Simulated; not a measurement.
# Pr, HSE06: a self-consistent calculation at fixed positions

Program: an electronic-structure code (development build), plane waves with its own PAW datasets. The cell is a known structure type with other elements put in, at an estimated volume. It was generated, and needn't be a real material.

## Input

Lengths are in Å, energies in eV and positions fractional. Keys for the starting density, mixing and convergence are left out.

```yaml
crystal:
  lattice:
    - [-2.056119, 2.056119, 2.056119]
    - [2.056119, -2.056119, 2.056119]
    - [2.056119, 2.056119, -2.056119]
  atoms:
    - { symbol: Pr, position: [0.0, 0.0, 0.0] }
kpoints:
  mp_grid: { grid: [4, 4, 4], shift: [0, 0, 0] }
magnetization:
  spin_polarized: false
scf:
  occupations: { method: fermi_dirac, width: 0.0224 }
hamiltonian:
  pseudopotentials: { kind: paw }
  xc: hse06
basis:
  ecutwfc: 420
```

## Result

The hybrid ran on the mesh above. Its free energy and density were then corrected to a 6×6×6 mesh, by adding the change that a PBE run showed between the two meshes.

- Free energy: -6935.8480 eV per cell, -6935.8480 eV per atom (its zero depends on the PAW datasets)
- Valence electrons: 13
- k-points at the start of the run: 8
- Spin: not polarised

Electrons near each atom are the smooth valence density's integral over a sphere (radii in Å: Pr 1.40). The spheres may overlap, only waves up to 11 Å⁻¹ are summed, and the values aren't ionic charges.

| Atom | Electrons |
|---|---|
| Pr 1 | 10.39 |

Long-wave Fourier components of the smooth valence density, as its integral over the cell times exp(-iG·r), in electrons:

| h k l | d, Å | Re | Im |
|---|---|---|---|
| 0 0 1 | 2.908 | 5.25 | 0.00 |
| 0 1 0 | 2.908 | 5.25 | 0.00 |
| 0 1 -1 | 2.908 | 5.25 | 0.00 |
| 1 0 0 | 2.908 | 5.25 | 0.00 |
| 1 0 -1 | 2.908 | 5.25 | 0.00 |
| 1 -1 0 | 2.908 | 5.25 | 0.00 |
| 1 1 -1 | 2.056 | 2.69 | 0.00 |
| 1 -1 1 | 2.056 | 2.69 | 0.00 |
| 1 -1 -1 | 2.056 | 2.69 | 0.00 |
| 0 1 1 | 1.679 | 1.19 | 0.00 |
| 0 1 -2 | 1.679 | 1.19 | 0.00 |
| 0 2 -1 | 1.679 | 1.19 | 0.00 |
| 1 0 1 | 1.679 | 1.19 | 0.00 |
| 1 0 -2 | 1.679 | 1.19 | 0.00 |

A later search on this cell and these settings reached a lower state, so the state above isn't the ground state.
